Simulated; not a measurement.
# Te4V3, PBE: a self-consistent calculation at fixed positions

Program: an electronic-structure code (development build), plane waves with its own PAW datasets. The cell is strained, with displaced atoms. It was generated, and needn't be a real material.

## Input

Lengths are in Å, energies in eV and positions fractional. Keys for the starting density, mixing and convergence are left out.

```yaml
crystal:
  lattice:
    - [0.001461, 3.644364, 0.016106]
    - [7.00161, -1.81941, 0.029285]
    - [2.983963, -0.024638, -5.901461]
  atoms:
    - { symbol: Te, position: [0.104981, 0.21118, 0.551426] }
    - { symbol: Te, position: [0.914326, 0.781863, 0.449902] }
    - { symbol: V, position: [0.976968, 0.973549, 0.020706] }
    - { symbol: Te, position: [0.64596, 0.282714, 0.026227] }
    - { symbol: Te, position: [0.388593, 0.75032, 0.9631] }
    - { symbol: V, position: [0.261011, 0.51665, 0.700874] }
    - { symbol: V, position: [0.7321, 0.496162, 0.284639] }
kpoints:
  mp_grid: { grid: [5, 3, 3], shift: [0.0, 0.5, 0.0] }
magnetization:
  spin_polarized: false
scf:
  occupations: { method: gaussian, width: 0.011 }
  lower_state_search: "off"
hamiltonian:
  pseudopotentials: { kind: paw }
  xc: pbe
basis:
  ecutwfc: 420
```

## Result

- Free energy: -36658.0873 eV per cell, -5236.8696 eV per atom (its zero depends on the PAW datasets)
- Energy extrapolated to zero smearing: -36658.0872 eV per cell
- Valence electrons: 103
- k-points at the start of the run: 23
- Spin: not polarised

Electrons near each atom are the smooth valence density's integral over a sphere (radii in Å: Te 1.40, V 1.40). The spheres may overlap, only waves up to 11 Å⁻¹ are summed, and the values aren't ionic charges.

| Atom | Electrons |
|---|---|
| Te 1 | 14.20 |
| Te 2 | 14.32 |
| V 3 | 12.35 |
| Te 4 | 14.23 |
| Te 5 | 14.33 |
| V 6 | 12.20 |
| V 7 | 12.18 |

Long-wave Fourier components of the smooth valence density, as the integral over the cell of the density times exp(-iG·r), in electrons:

| h k l | d, Å | Re | Im |
|---|---|---|---|
| 0 1 0 | 6.266 | -8.33 | 3.27 |
| 0 0 1 | 5.917 | 6.15 | -0.77 |
| 0 1 1 | 5.779 | 10.5 | 1.04 |
| 0 1 -1 | 3.578 | 5.94 | 1.68 |
| 1 0 0 | 3.504 | 10.4 | 1.84 |
| 1 -1 0 | 3.495 | 11.4 | -1.36 |
| 0 2 1 | 3.486 | 8.38 | 6.21 |
| 0 1 2 | 3.305 | 6.87 | 0.23 |
| 1 -1 -1 | 3.201 | 6.30 | 2.36 |
| 1 0 1 | 3.182 | 3.35 | 2.87 |
| 0 2 0 | 3.133 | -11.2 | 4.67 |
| 0 0 2 | 2.959 | 25.7 | -2.42 |
| 0 2 2 | 2.889 | -39.4 | 1.95 |
| 1 0 -1 | 2.872 | -39.2 | 5.67 |

This state isn't known to be the ground state.
